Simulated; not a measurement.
# Al4O8H4, LDA: a self-consistent calculation at fixed positions

Program: an electronic-structure code (development build), plane waves with its own PAW datasets. The cell is strained, with displaced atoms. It was generated, and needn't be a real material.

## Input

Lengths are in Å, energies in eV and positions fractional. Keys for the starting density, mixing and convergence are left out.

```yaml
crystal:
  lattice:
    - [4.442645, 0.017432, 0.040928]
    - [0.037335, 9.659676, 0.145202]
    - [0.026461, 0.043832, 2.893951]
  atoms:
    - { symbol: Al, position: [0.019772, 0.867044, 0.749383] }
    - { symbol: Al, position: [0.958927, 0.152569, 0.246789] }
    - { symbol: Al, position: [0.559878, 0.653943, 0.247291] }
    - { symbol: Al, position: [0.460971, 0.359996, 0.710481] }
    - { symbol: O, position: [0.696916, 0.200763, 0.717496] }
    - { symbol: O, position: [0.315202, 0.819397, 0.249018] }
    - { symbol: O, position: [0.220537, 0.295762, 0.263254] }
    - { symbol: O, position: [0.802022, 0.705017, 0.759978] }
    - { symbol: O, position: [0.182236, 0.057149, 0.771863] }
    - { symbol: O, position: [0.787961, 0.935228, 0.25239] }
    - { symbol: O, position: [0.715498, 0.444993, 0.246244] }
    - { symbol: O, position: [0.305838, 0.562267, 0.728767] }
    - { symbol: H, position: [0.395438, 0.078127, 0.737582] }
    - { symbol: H, position: [0.613041, 0.90911, 0.28158] }
    - { symbol: H, position: [0.921502, 0.407284, 0.23958] }
    - { symbol: H, position: [0.085422, 0.577445, 0.772238] }
kpoints:
  mp_grid: { grid: [4, 2, 6], shift: [0.0, 0.5, 0.5] }
magnetization:
  spin_polarized: false
scf:
  occupations: { method: fermi_dirac, width: 0.0557 }
  lower_state_search: "off"
hamiltonian:
  pseudopotentials: { kind: paw }
  xc: lda
basis:
  ecutwfc: 420
```

## Result

- Free energy: -6572.3862 eV per cell, -410.7741 eV per atom (its zero depends on the PAW datasets)
- Energy extrapolated to zero smearing: -6572.3862 eV per cell
- Valence electrons: 64
- k-points at the start of the run: 24
- Spin: not polarised

Electrons near each atom are the smooth valence density's integral over a sphere (radii in Å: Al 1.40, O 0.95, H 0.66). The spheres may overlap, only waves up to 11 Å⁻¹ are summed, and the values aren't ionic charges.

| Atom | Electrons |
|---|---|
| Al 1 | 3.63 |
| Al 2 | 3.53 |
| Al 3 | 3.36 |
| Al 4 | 3.54 |
| O 5 | 5.81 |
| O 6 | 5.76 |
| O 7 | 5.84 |
| O 8 | 5.84 |
| O 9 | 5.96 |
| O 10 | 6.12 |
| O 11 | 5.92 |
| O 12 | 5.89 |
| H 13 | 1.02 |
| H 14 | 1.56 |
| H 15 | 1.02 |
| H 16 | 0.97 |

Long-wave Fourier components of the smooth valence density, as its integral over the cell times exp(-iG·r), in electrons:

| h k l | d, Å | Re | Im |
|---|---|---|---|
| 0 1 0 | 9.656 | 1.03 | 0.22 |
| 0 2 0 | 4.828 | -1.53 | 1.41 |
| 1 0 0 | 4.442 | -0.52 | 0.78 |
| 1 1 0 | 4.047 | 3.40 | -0.74 |
| 1 -1 0 | 4.024 | 5.28 | -0.17 |
| 1 2 0 | 3.281 | -0.95 | -1.44 |
| 1 -2 0 | 3.257 | 2.69 | 0.28 |
| 0 3 0 | 3.219 | -1.57 | 2.21 |
| 0 0 1 | 2.893 | -1.07 | -0.22 |
| 0 1 1 | 2.794 | 0.38 | 0.67 |
| 0 1 -1 | 2.748 | 0.75 | 1.44 |
| 1 3 0 | 2.616 | 7.30 | -2.27 |
| 1 -3 0 | 2.597 | 3.94 | 1.17 |
| 0 2 1 | 2.515 | 22.0 | -0.46 |

This state isn't known to be the ground state.
